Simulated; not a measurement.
# VNi2In9, a composed functional: a self-consistent calculation at fixed positions

Program: an electronic-structure code (development build), plane waves with its own PAW datasets. The cell is a known structure type with other elements put in, then strained and with its atoms displaced. It was generated, and needn't be a real material.

## Input

Lengths are in Å, energies in eV and positions fractional. Keys for the starting density, mixing and convergence are left out.

```yaml
crystal:
  lattice:
    - [4.168151, 7.296055, -0.135041]
    - [-4.26455, 7.351711, -0.083536]
    - [-0.024828, -0.060833, 4.034439]
  atoms:
    - { symbol: V, position: [0.988523, 0.040571, 0.912314] }
    - { symbol: Ni, position: [0.302476, 0.368241, 0.939439] }
    - { symbol: Ni, position: [0.646833, 0.695026, 0.023343] }
    - { symbol: In, position: [0.169948, 0.234401, 0.458162] }
    - { symbol: In, position: [0.777574, 0.425643, 0.532135] }
    - { symbol: In, position: [0.581861, 0.206052, 0.463473] }
    - { symbol: In, position: [0.821994, 0.758826, 0.519952] }
    - { symbol: In, position: [0.192499, 0.56557, 0.549194] }
    - { symbol: In, position: [0.404667, 0.829685, 0.435306] }
    - { symbol: In, position: [0.96684, 0.508477, 0.018171] }
    - { symbol: In, position: [0.516445, 0.482836, 0.95285] }
    - { symbol: In, position: [0.487992, 0.980128, 0.006004] }
kpoints:
  mp_grid: { grid: [3, 3, 5], shift: [0.5, 0.0, 0.0] }
magnetization:
  spin_polarized: false
scf:
  occupations: { method: fermi_dirac }
  lower_state_search: "off"
hamiltonian:
  pseudopotentials: { kind: paw }
  xc:
    exchange: { pbe: { weight: 1.0, kappa: 0.457, mu: 0.1144 } }
    correlation: pbe
basis:
  ecutwfc: 420
```

## Result

- Free energy: -63997.1644 eV per cell, -5333.0970 eV per atom (its zero depends on the PAW datasets)
- Energy extrapolated to zero smearing: -63996.9534 eV per cell
- Valence electrons: 166
- k-points at the start of the run: 23
- Spin: not polarised

Electrons near each atom are the smooth valence density's integral over a sphere (radii in Å: V 1.40, Ni 1.38, In 1.40). The spheres may overlap, only waves up to 11 Å⁻¹ are summed, and the values aren't ionic charges.

| Atom | Electrons |
|---|---|
| V 1 | 11.46 |
| Ni 2 | 18.11 |
| Ni 3 | 18.39 |
| In 4 | 11.59 |
| In 5 | 11.65 |
| In 6 | 11.47 |
| In 7 | 11.65 |
| In 8 | 11.82 |
| In 9 | 11.66 |
| In 10 | 11.94 |
| In 11 | 11.72 |
| In 12 | 11.96 |

Long-wave Fourier components of the smooth valence density, as its integral over the cell times exp(-iG·r), in electrons:

| h k l | d, Å | Re | Im |
|---|---|---|---|
| 0 1 0 | 7.350 | -28.1 | -0.21 |
| 1 1 0 | 7.321 | -29.0 | -6.24 |
| 1 0 0 | 7.265 | -18.8 | 1.04 |
| 1 2 0 | 4.249 | 26.4 | -20.7 |
| 1 -1 0 | 4.216 | 18.9 | 7.00 |
| 2 1 0 | 4.200 | 21.0 | 5.97 |
| 0 0 1 | 4.033 | 11.3 | 7.59 |
| 0 2 0 | 3.675 | 2.89 | 6.53 |
| 2 2 0 | 3.660 | -4.83 | 3.02 |
| 2 0 0 | 3.632 | 1.49 | -3.49 |
| 1 1 -1 | 3.578 | 3.49 | -12.4 |
| 1 0 -1 | 3.565 | -15.5 | -5.82 |
| 0 1 -1 | 3.542 | -12.3 | 10.1 |
| 0 1 1 | 3.529 | -1.94 | -2.73 |

This state isn't known to be the ground state.
